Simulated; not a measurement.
# PdSr2O3, r2SCAN: a self-consistent calculation at fixed positions

Program: an electronic-structure code (development build), plane waves with its own PAW datasets. The cell is strained, with displaced atoms. It was generated, and needn't be a real material. It carries a charge of +1 e.

## Input

Lengths are in Å, energies in eV and positions fractional. Keys for the starting density, mixing and convergence are left out.

```yaml
crystal:
  lattice:
    - [-0.00573, 4.038995, 0.120608]
    - [3.613219, -0.005085, 0.071059]
    - [1.674648, 1.822493, -6.583637]
  atoms:
    - { symbol: Pd, position: [0.432881, 0.057082, 0.049373] }
    - { symbol: Sr, position: [0.149784, 0.690166, 0.676966] }
    - { symbol: Sr, position: [0.824122, 0.363539, 0.315389] }
    - { symbol: O, position: [0.394474, 0.787991, 0.316724] }
    - { symbol: O, position: [0.677489, 0.154801, 0.649599] }
    - { symbol: O, position: [0.027214, 0.982249, 0.986182] }
kpoints:
  mp_grid: { grid: [5, 5, 3], shift: [0.0, 0.5, 0.0] }
magnetization:
  spin_polarized: false
scf:
  occupations: { method: fermi_dirac }
  lower_state_search: "off"
hamiltonian:
  pseudopotentials: { kind: paw }
  xc: r2scan
total_charge: 1
basis:
  ecutwfc: 500
```

## Result

- Free energy: -15814.1351 eV per cell, -2635.6892 eV per atom (its zero depends on the PAW datasets)
- Energy extrapolated to zero smearing: -15814.0609 eV per cell
- Valence electrons: 55
- k-points at the start of the run: 38
- Spin: not polarised

Electrons near each atom are the smooth valence density's integral over a sphere (radii in Å: Pd 1.40, Sr 1.40, O 0.95). The spheres may overlap, only waves up to 11 Å⁻¹ are summed, and the values aren't ionic charges.

| Atom | Electrons |
|---|---|
| Pd 1 | 17.50 |
| Sr 2 | 8.00 |
| Sr 3 | 8.15 |
| O 4 | 5.67 |
| O 5 | 5.54 |
| O 6 | 5.59 |

Long-wave Fourier components of the smooth valence density, as the integral over the cell of the density times exp(-iG·r), in electrons:

| h k l | d, Å | Re | Im |
|---|---|---|---|
| 0 0 1 | 6.667 | 8.45 | -5.14 |
| 1 0 0 | 3.926 | -7.47 | -4.40 |
| 1 0 1 | 3.799 | -5.40 | -0.84 |
| 0 1 0 | 3.521 | 15.1 | -2.32 |
| 0 1 1 | 3.452 | 14.1 | -4.25 |
| 0 0 2 | 3.333 | 3.26 | -7.87 |
| 1 0 -1 | 3.079 | -5.17 | -12.6 |
| 1 0 2 | 2.903 | -6.74 | 0.98 |
| 0 1 -1 | 2.858 | 15.2 | -2.76 |
| 0 1 2 | 2.751 | 10.3 | -11.8 |
| 1 -1 0 | 2.697 | -18.8 | -7.32 |
| 1 1 1 | 2.684 | -22.4 | 2.70 |
| 1 1 0 | 2.551 | 1.02 | -1.38 |
| 1 -1 -1 | 2.509 | 3.94 | -10.3 |

This state isn't known to be the ground state.
